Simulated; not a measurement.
# Ge, r2SCAN: a self-consistent calculation at fixed positions

Program: an electronic-structure code (development build), plane waves with its own PAW datasets. The cell is a known structure type with other elements put in, at an estimated volume. It was generated, and needn't be a real material.

## Input

Lengths are in Å, energies in eV and positions fractional. Keys for the starting density, mixing and convergence are left out.

```yaml
crystal:
  lattice:
    - [0.0, 2.068076, 2.068076]
    - [2.068076, 0.0, 2.068076]
    - [2.068076, 2.068076, 0.0]
  atoms:
    - { symbol: Ge, position: [0.0, 0.0, 0.0] }
kpoints:
  mp_grid: { grid: [7, 7, 7], shift: [0.0, 0.0, 0.0] }
magnetization:
  spin_polarized: false
scf:
  occupations: { method: fermi_dirac, width: 0.0684 }
  lower_state_search: "off"
hamiltonian:
  pseudopotentials: { kind: paw }
  xc: r2scan
basis:
  ecutwfc: 500
```

## Result

- Free energy: -4302.2947 eV per cell, -4302.2947 eV per atom (its zero depends on the PAW datasets)
- Energy extrapolated to zero smearing: -4302.2900 eV per cell
- Valence electrons: 14
- k-points at the start of the run: 20
- Spin: not polarised

Electrons near each atom are the smooth valence density's integral over a sphere (radii in Å: Ge 1.40). The spheres may overlap, only waves up to 11 Å⁻¹ are summed, and the values aren't ionic charges.

| Atom | Electrons |
|---|---|
| Ge 1 | 12.85 |

Long-wave Fourier components of the smooth valence density, as its integral over the cell times exp(-iG·r), in electrons:

| h k l | d, Å | Re | Im |
|---|---|---|---|
| 0 0 1 | 2.388 | 8.33 | 0.00 |
| 0 1 0 | 2.388 | 8.33 | 0.00 |
| 1 0 0 | 2.388 | 8.33 | 0.00 |
| 1 1 1 | 2.388 | 8.33 | 0.00 |
| 0 1 1 | 2.068 | 7.46 | 0.00 |
| 1 0 1 | 2.068 | 7.46 | 0.00 |
| 1 1 0 | 2.068 | 7.46 | 0.00 |
| 0 1 -1 | 1.462 | 5.49 | 0.00 |
| 1 0 -1 | 1.462 | 5.49 | 0.00 |
| 1 1 2 | 1.462 | 5.49 | 0.00 |
| 1 2 1 | 1.462 | 5.49 | 0.00 |
| 1 -1 0 | 1.462 | 5.49 | 0.00 |
| 2 1 1 | 1.462 | 5.49 | 0.00 |
| 0 1 2 | 1.247 | 4.55 | 0.00 |

This state isn't known to be the ground state.
